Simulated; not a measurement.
# As4, PBE: a self-consistent calculation at fixed positions

Program: an electronic-structure code (development build), plane waves with its own PAW datasets. The cell is a known structure type with other elements put in, then strained and with its atoms displaced. It was generated, and needn't be a real material.

## Input

Lengths are in Å, energies in eV and positions fractional. Keys for the starting density, mixing and convergence are left out.

```yaml
crystal:
  lattice:
    - [2.482851, 3.940505, -0.00125]
    - [2.510311, -3.956729, 0.072834]
    - [-0.071488, 0.043712, -4.7575]
  atoms:
    - { symbol: As, position: [0.159042, 0.848038, 0.909007] }
    - { symbol: As, position: [0.331338, 0.650577, 0.420884] }
    - { symbol: As, position: [0.854455, 0.161797, 0.090039] }
    - { symbol: As, position: [0.663887, 0.324779, 0.591005] }
kpoints:
  mp_grid: { grid: [4, 4, 4], shift: [0.5, 0.0, 0.5] }
magnetization:
  spin_polarized: false
scf:
  occupations: { method: fermi_dirac }
  lower_state_search: "off"
hamiltonian:
  pseudopotentials: { kind: paw }
  xc: pbe
basis:
  ecutwfc: 420
```

## Result

- Free energy: -19422.8551 eV per cell, -4855.7138 eV per atom (its zero depends on the PAW datasets)
- Energy extrapolated to zero smearing: -19422.8215 eV per cell
- Valence electrons: 60
- k-points at the start of the run: 32
- Spin: not polarised

Electrons near each atom are the smooth valence density's integral over a sphere (radii in Å: As 1.40). The spheres may overlap, only waves up to 11 Å⁻¹ are summed, and the values aren't ionic charges.

| Atom | Electrons |
|---|---|
| As 1 | 13.81 |
| As 2 | 13.78 |
| As 3 | 13.82 |
| As 4 | 13.79 |

Long-wave Fourier components of the smooth valence density, as its integral over the cell times exp(-iG·r), in electrons:

| h k l | d, Å | Re | Im |
|---|---|---|---|
| 0 0 1 | 4.755 | -0.43 | 0.86 |
| 0 1 0 | 4.231 | 0.80 | -1.36 |
| 1 0 0 | 4.207 | 1.75 | -0.76 |
| 1 -1 0 | 3.948 | -19.5 | 0.79 |
| 0 1 -1 | 3.217 | 19.3 | -0.61 |
| 1 0 -1 | 3.175 | 18.9 | 0.90 |
| 1 0 1 | 3.128 | 18.8 | -0.74 |
| 0 1 1 | 3.108 | 18.3 | 0.71 |
| 1 -1 1 | 3.066 | 21.3 | -1.76 |
| 1 -1 -1 | 3.010 | -16.9 | 0.25 |
| 1 1 0 | 2.496 | 34.8 | 0.33 |
| 0 0 2 | 2.378 | 15.0 | -0.56 |
| 1 -2 0 | 2.334 | 0.17 | -2.61 |
| 2 -1 0 | 2.322 | 0.48 | 0.08 |

This state isn't known to be the ground state.
